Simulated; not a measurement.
# Si2S2Hf2, LDA with spin-orbit coupling: a self-consistent calculation at fixed positions

Program: an electronic-structure code (development build), plane waves with its own PAW datasets. The cell matches entry 1538432 of the Crystallography Open Database, at 1.048 times its volume per atom.

## Input

Lengths are in Å, energies in eV and positions fractional. Keys for the starting density, mixing and convergence are left out.

```yaml
crystal:
  lattice:
    - [3.575597, 0.0, 0.0]
    - [0.0, 3.575597, 0.0]
    - [0.0, 0.0, 8.126356]
  atoms:
    - { symbol: Si, position: [0.0, 0.0, 0.0] }
    - { symbol: Si, position: [0.5, 0.5, 0.0] }
    - { symbol: S, position: [0.0, 0.5, 0.615] }
    - { symbol: S, position: [0.5, 0.0, 0.385] }
    - { symbol: Hf, position: [0.0, 0.5, 0.269] }
    - { symbol: Hf, position: [0.5, 0.0, 0.731] }
kpoints:
  mp_grid: { grid: [5, 5, 3], shift: [0.5, 0.5, 0.0] }
magnetization:
  noncollinear: true
  spin_orbit: true
scf:
  occupations: { method: fermi_dirac }
hamiltonian:
  pseudopotentials: { kind: paw_fr }
  xc: lda
basis:
  ecutwfc: 420
```

## Result

- Free energy: -33952.9669 eV per cell, -5658.8278 eV per atom (its zero depends on the PAW datasets)
- Energy extrapolated to zero smearing: -33952.9395 eV per cell
- Valence electrons: 72
- k-points at the start of the run: 12
- Spin: spinor wavefunctions, with every site's spin moment under 0.01 μB

Electrons near each atom are the smooth valence density's integral over a sphere (radii in Å: Si 1.40, S 1.32, Hf 1.40). The spheres may overlap, only waves up to 11 Å⁻¹ are summed, and the values aren't ionic charges.

| Atom | Electrons |
|---|---|
| Si 1 | 3.57 |
| Si 2 | 3.57 |
| S 3 | 5.41 |
| S 4 | 5.41 |
| Hf 5 | 24.00 |
| Hf 6 | 24.00 |

Long-wave Fourier components of the smooth valence density, as its integral over the cell times exp(-iG·r), in electrons:

| h k l | d, Å | Re | Im |
|---|---|---|---|
| 0 0 1 | 8.126 | -7.03 | 0.00 |
| 0 0 2 | 4.063 | -34.7 | 0.00 |
| 0 1 1 | 3.273 | 0.00 | 32.4 |
| 0 1 -1 | 3.273 | 0.00 | -32.4 |
| 1 0 1 | 3.273 | 0.00 | -32.4 |
| 1 0 -1 | 3.273 | 0.00 | 32.4 |
| 0 0 3 | 2.709 | 15.0 | 0.00 |
| 0 1 2 | 2.684 | 0.00 | -3.30 |
| 0 1 -2 | 2.684 | 0.00 | 3.30 |
| 1 0 2 | 2.684 | 0.00 | 3.30 |
| 1 0 -2 | 2.684 | 0.00 | -3.30 |
| 1 1 0 | 2.528 | -33.1 | 0.00 |
| 1 -1 0 | 2.528 | -33.1 | 0.00 |
| 1 1 1 | 2.414 | 6.86 | 0.00 |

This state isn't known to be the ground state.
